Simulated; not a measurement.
# F6CoSn, r2SCAN: a self-consistent calculation at fixed positions

Program: an electronic-structure code (development build), plane waves with its own PAW datasets. The cell is strained, with displaced atoms. It was generated, and needn't be a real material.

## Input

Lengths are in Å, energies in eV and positions fractional. Keys for the starting density, mixing and convergence are left out.

```yaml
crystal:
  lattice:
    - [5.40972, -0.022102, -0.027933]
    - [-2.724001, 4.676507, 0.037173]
    - [-0.012135, -3.086417, 4.737601]
  atoms:
    - { symbol: F, position: [0.424601, 0.254613, 0.243705] }
    - { symbol: F, position: [0.062737, 0.434979, 0.270101] }
    - { symbol: F, position: [0.801388, 0.804553, 0.226467] }
    - { symbol: F, position: [0.615441, 0.785375, 0.76641] }
    - { symbol: F, position: [0.995489, 0.596988, 0.758091] }
    - { symbol: F, position: [0.190861, 0.158156, 0.772174] }
    - { symbol: Co, position: [0.492585, 0.977822, 0.487857] }
    - { symbol: Sn, position: [0.034061, 0.026532, 0.013922] }
kpoints:
  mp_grid: { grid: [4, 5, 4], shift: [0.0, 0.0, 0.0] }
magnetization:
  spin_polarized: true
scf:
  occupations: { method: tetrahedron }
hamiltonian:
  pseudopotentials: { kind: paw }
  xc: r2scan
basis:
  ecutwfc: 500
```

## Result

- Free energy: -16028.1601 eV per cell, -2003.5200 eV per atom (its zero depends on the PAW datasets)
- Valence electrons: 73
- k-points at the start of the run: 42
- Spin: collinear
- Total spin moment of the cell: about 3.0 μB

Electrons near each atom are the smooth valence density's integral over a sphere (radii in Å: F 0.96, Co 1.39, Sn 1.40). The spheres may overlap, only waves up to 11 Å⁻¹ are summed, and the values aren't ionic charges. The spin moments are the program's own, from other spheres that don't overlap.

| Atom | Electrons | Spin moment, μB |
|---|---|---|
| F 1 | 6.77 | 0.01 |
| F 2 | 6.75 | 0.02 |
| F 3 | 6.69 | 0.02 |
| F 4 | 6.71 | 0.02 |
| F 5 | 6.73 | 0.01 |
| F 6 | 6.79 | 0.01 |
| Co 7 | 15.19 | 2.75 |
| Sn 8 | 13.19 | 0.00 |

Long-wave Fourier components of the smooth valence density, as the integral over the cell of the density times exp(-iG·r), in electrons:

| h k l | d, Å | Re | Im |
|---|---|---|---|
| 0 0 1 | 4.753 | -1.55 | -1.93 |
| 1 -1 0 | 4.479 | 5.42 | 0.45 |
| 1 0 0 | 4.427 | 2.04 | -3.62 |
| 0 1 -1 | 4.421 | 4.99 | -4.12 |
| 0 1 0 | 3.921 | 18.7 | 1.94 |
| 1 0 -1 | 3.910 | 20.4 | -2.62 |
| 1 -1 1 | 3.897 | 24.0 | -2.91 |
| 1 -1 -1 | 2.859 | 22.8 | -1.51 |
| 1 0 1 | 2.827 | 20.5 | 1.26 |
| 0 1 -2 | 2.819 | 21.7 | -0.22 |
| 1 -2 1 | 2.706 | 6.16 | 1.12 |
| 2 -1 0 | 2.705 | 6.09 | 0.13 |
| 1 1 -1 | 2.687 | 5.42 | -0.84 |
| 0 1 1 | 2.444 | -9.00 | -0.68 |

This state isn't known to be the ground state.
